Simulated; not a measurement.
# Mn3Rh3P3, a composed functional: a self-consistent calculation at fixed positions

Program: an electronic-structure code (development build), plane waves with its own PAW datasets. The cell is a known structure type with other elements put in, then strained and with its atoms displaced. It was generated, and needn't be a real material.

## Input

Lengths are in Å, energies in eV and positions fractional. Keys for the starting density, mixing and convergence are left out.

```yaml
crystal:
  lattice:
    - [6.24881, 0.112207, -0.009265]
    - [-3.027231, 5.448853, 0.176112]
    - [-0.005309, 0.113453, 3.579895]
  atoms:
    - { symbol: Mn, position: [0.537716, 0.985455, 0.450185] }
    - { symbol: Mn, position: [0.422956, 0.42069, 0.457285] }
    - { symbol: Mn, position: [0.03921, 0.607612, 0.51113] }
    - { symbol: Rh, position: [0.202423, 0.003187, 0.091411] }
    - { symbol: Rh, position: [0.72518, 0.747241, 0.057197] }
    - { symbol: Rh, position: [7.2e-05, 0.25542, 0.952021] }
    - { symbol: P, position: [0.973091, 0.987331, 0.468121] }
    - { symbol: P, position: [0.298208, 0.676227, 0.998307] }
    - { symbol: P, position: [0.725119, 0.381064, 0.979624] }
kpoints:
  mp_grid: { grid: [3, 4, 5], shift: [0.5, 0.5, 0.0] }
magnetization:
  spin_polarized: false
scf:
  occupations: { method: fermi_dirac }
  lower_state_search: "off"
hamiltonian:
  pseudopotentials: { kind: paw }
  xc: { exchange: rpbe, correlation: lda }
basis:
  ecutwfc: 420
```

## Result

- Free energy: -33492.2575 eV per cell, -3721.3619 eV per atom (its zero depends on the PAW datasets)
- Energy extrapolated to zero smearing: -33491.9930 eV per cell
- Valence electrons: 111
- k-points at the start of the run: 30
- Spin: not polarised

Electrons near each atom are the smooth valence density's integral over a sphere (radii in Å: Mn 1.40, Rh 1.40, P 1.39). The spheres may overlap, only waves up to 11 Å⁻¹ are summed, and the values aren't ionic charges.

| Atom | Electrons |
|---|---|
| Mn 1 | 14.40 |
| Mn 2 | 14.38 |
| Mn 3 | 14.87 |
| Rh 4 | 17.04 |
| Rh 5 | 16.75 |
| Rh 6 | 16.80 |
| P 7 | 6.13 |
| P 8 | 5.12 |
| P 9 | 5.01 |

Long-wave Fourier components of the smooth valence density, as its integral over the cell times exp(-iG·r), in electrons:

| h k l | d, Å | Re | Im |
|---|---|---|---|
| 1 0 0 | 5.515 | 6.92 | -5.13 |
| 0 1 0 | 5.494 | 4.41 | 3.99 |
| 1 -1 0 | 5.348 | 6.14 | 1.12 |
| 0 0 1 | 3.575 | 2.26 | -13.4 |
| 1 1 0 | 3.210 | -14.1 | -5.38 |
| 2 -1 0 | 3.123 | -18.4 | 3.44 |
| 1 -2 0 | 3.111 | -14.6 | -1.93 |
| 0 1 1 | 3.086 | 17.5 | -10.9 |
| 1 0 1 | 3.038 | 15.0 | 14.1 |
| 1 -1 -1 | 3.021 | 24.1 | 10.7 |
| 1 0 -1 | 2.963 | 19.5 | -1.96 |
| 1 -1 1 | 2.926 | 10.4 | -2.58 |
| 0 1 -1 | 2.914 | 6.18 | 4.95 |
| 2 0 0 | 2.758 | 14.1 | -8.96 |

This state isn't known to be the ground state.
